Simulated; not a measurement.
# CdPd, a composed functional: a self-consistent calculation at fixed positions

Program: an electronic-structure code (development build), plane waves with its own PAW datasets. The cell matches entry 1524979 of the Crystallography Open Database, at 1.046 times its volume per atom.

## Input

Lengths are in Å, energies in eV and positions fractional. Keys for the starting density, mixing and convergence are left out.

```yaml
crystal:
  lattice:
    - [3.073346, 0.0, 0.0]
    - [0.0, 3.073346, 0.0]
    - [0.0, 0.0, 3.685863]
  atoms:
    - { symbol: Cd, position: [0.0, 0.0, 0.0] }
    - { symbol: Pd, position: [0.5, 0.5, 0.5] }
kpoints:
  mp_grid: { grid: [4, 4, 3], shift: [0, 0, 0] }
magnetization:
  spin_polarized: false
scf:
  occupations: { method: fermi_dirac, width: 0.0194 }
hamiltonian:
  pseudopotentials: { kind: paw }
  xc:
    exchange: pbe
    correlation: pbe
    exx: { coeff: 0.23, omega: 0.244 }
basis:
  ecutwfc: 420
```

## Result

The hybrid ran on the mesh above. Its free energy and density were then corrected to a 6×6×5 mesh, by adding the change that a PBE run showed between the two meshes.

- Free energy: -15233.9610 eV per cell, -7616.9805 eV per atom (its zero depends on the PAW datasets)
- Valence electrons: 38
- k-points at the start of the run: 12
- Spin: not polarised

Electrons near each atom are the smooth valence density's integral over a sphere (radii in Å: Cd 1.40, Pd 1.40). The spheres may overlap, only waves up to 11 Å⁻¹ are summed, and the values aren't ionic charges.

| Atom | Electrons |
|---|---|
| Cd 1 | 18.82 |
| Pd 2 | 17.28 |

Long-wave Fourier components of the smooth valence density, as its integral over the cell times exp(-iG·r), in electrons:

| h k l | d, Å | Re | Im |
|---|---|---|---|
| 0 0 1 | 3.686 | 1.69 | 0.00 |
| 0 1 0 | 3.073 | 1.76 | 0.00 |
| 1 0 0 | 3.073 | 1.76 | 0.00 |
| 0 1 1 | 2.360 | 20.3 | 0.00 |
| 0 1 -1 | 2.360 | 20.3 | 0.00 |
| 1 0 1 | 2.360 | 20.3 | 0.00 |
| 1 0 -1 | 2.360 | 20.3 | 0.00 |
| 1 1 0 | 2.173 | 18.5 | 0.00 |
| 1 -1 0 | 2.173 | 18.5 | 0.00 |
| 1 1 1 | 1.872 | 1.82 | 0.00 |
| 1 1 -1 | 1.872 | 1.82 | 0.00 |
| 1 -1 1 | 1.872 | 1.82 | 0.00 |
| 1 -1 -1 | 1.872 | 1.82 | 0.00 |
| 0 0 2 | 1.843 | 14.8 | 0.00 |

This state isn't known to be the ground state.
